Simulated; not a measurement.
# PdPtF6, a composed functional: a self-consistent calculation at fixed positions

Program: an electronic-structure code (development build), plane waves with its own PAW datasets. The cell matches entry 1538920 of the Crystallography Open Database, at 0.990 times its volume per atom.

## Input

Lengths are in Å, energies in eV and positions fractional. Keys for the starting density, mixing and convergence are left out.

```yaml
crystal:
  lattice:
    - [2.51086086, 1.44965085, 4.75658119]
    - [-2.51086086, 1.44965085, 4.75658119]
    - [0.0, -2.89929173, 4.75658119]
  atoms:
    - { symbol: Pd, position: [0.0, 0.0, 0.0] }
    - { symbol: Pt, position: [0.5, 0.5, 0.5] }
    - { symbol: F, position: [0.2743, 0.8908, 0.571] }
    - { symbol: F, position: [0.571, 0.2743, 0.8908] }
    - { symbol: F, position: [0.8908, 0.571, 0.2743] }
    - { symbol: F, position: [0.7257, 0.1092, 0.429] }
    - { symbol: F, position: [0.429, 0.7257, 0.1092] }
    - { symbol: F, position: [0.1092, 0.429, 0.7257] }
kpoints:
  mp_grid: { grid: [4, 4, 4], shift: [0.5, 0.5, 0.5] }
magnetization:
  spin_polarized: false
scf:
  occupations: { method: fermi_dirac }
  lower_state_search: "off"
hamiltonian:
  pseudopotentials: { kind: paw }
  xc: { exchange: r2scan, correlation: pbe }
basis:
  ecutwfc: 500
```

## Result

- Free energy: -24372.8348 eV per cell, -3046.6044 eV per atom (its zero depends on the PAW datasets)
- Energy extrapolated to zero smearing: -24372.7019 eV per cell
- Valence electrons: 78
- k-points at the start of the run: 12
- Spin: not polarised

Electrons near each atom are the smooth valence density's integral over a sphere (radii in Å: Pd 1.40, Pt 1.40, F 0.96). The spheres may overlap, only waves up to 11 Å⁻¹ are summed, and the values aren't ionic charges.

| Atom | Electrons |
|---|---|
| Pd 1 | 16.89 |
| Pt 2 | 17.77 |
| F 3 | 6.76 |
| F 4 | 6.76 |
| F 5 | 6.76 |
| F 6 | 6.76 |
| F 7 | 6.76 |
| F 8 | 6.76 |

Long-wave Fourier components of the smooth valence density, as its integral over the cell times exp(-iG·r), in electrons:

| h k l | d, Å | Re | Im |
|---|---|---|---|
| 1 1 1 | 4.757 | -2.76 | 0.00 |
| 0 0 1 | 4.160 | -2.77 | 0.00 |
| 0 1 0 | 4.160 | -2.77 | 0.00 |
| 1 0 0 | 4.160 | -2.77 | 0.00 |
| 0 1 1 | 3.713 | 26.7 | 0.00 |
| 1 0 1 | 3.713 | 26.7 | 0.00 |
| 1 1 0 | 3.713 | 26.7 | 0.00 |
| 1 1 2 | 2.758 | 20.0 | 0.00 |
| 1 2 1 | 2.758 | 20.0 | 0.00 |
| 2 1 1 | 2.758 | 20.0 | 0.00 |
| 0 1 -1 | 2.511 | 4.56 | 0.00 |
| 1 0 -1 | 2.511 | 4.56 | 0.00 |
| 1 -1 0 | 2.511 | 4.56 | 0.00 |
| 1 2 2 | 2.386 | 3.55 | 0.00 |

This state isn't known to be the ground state.
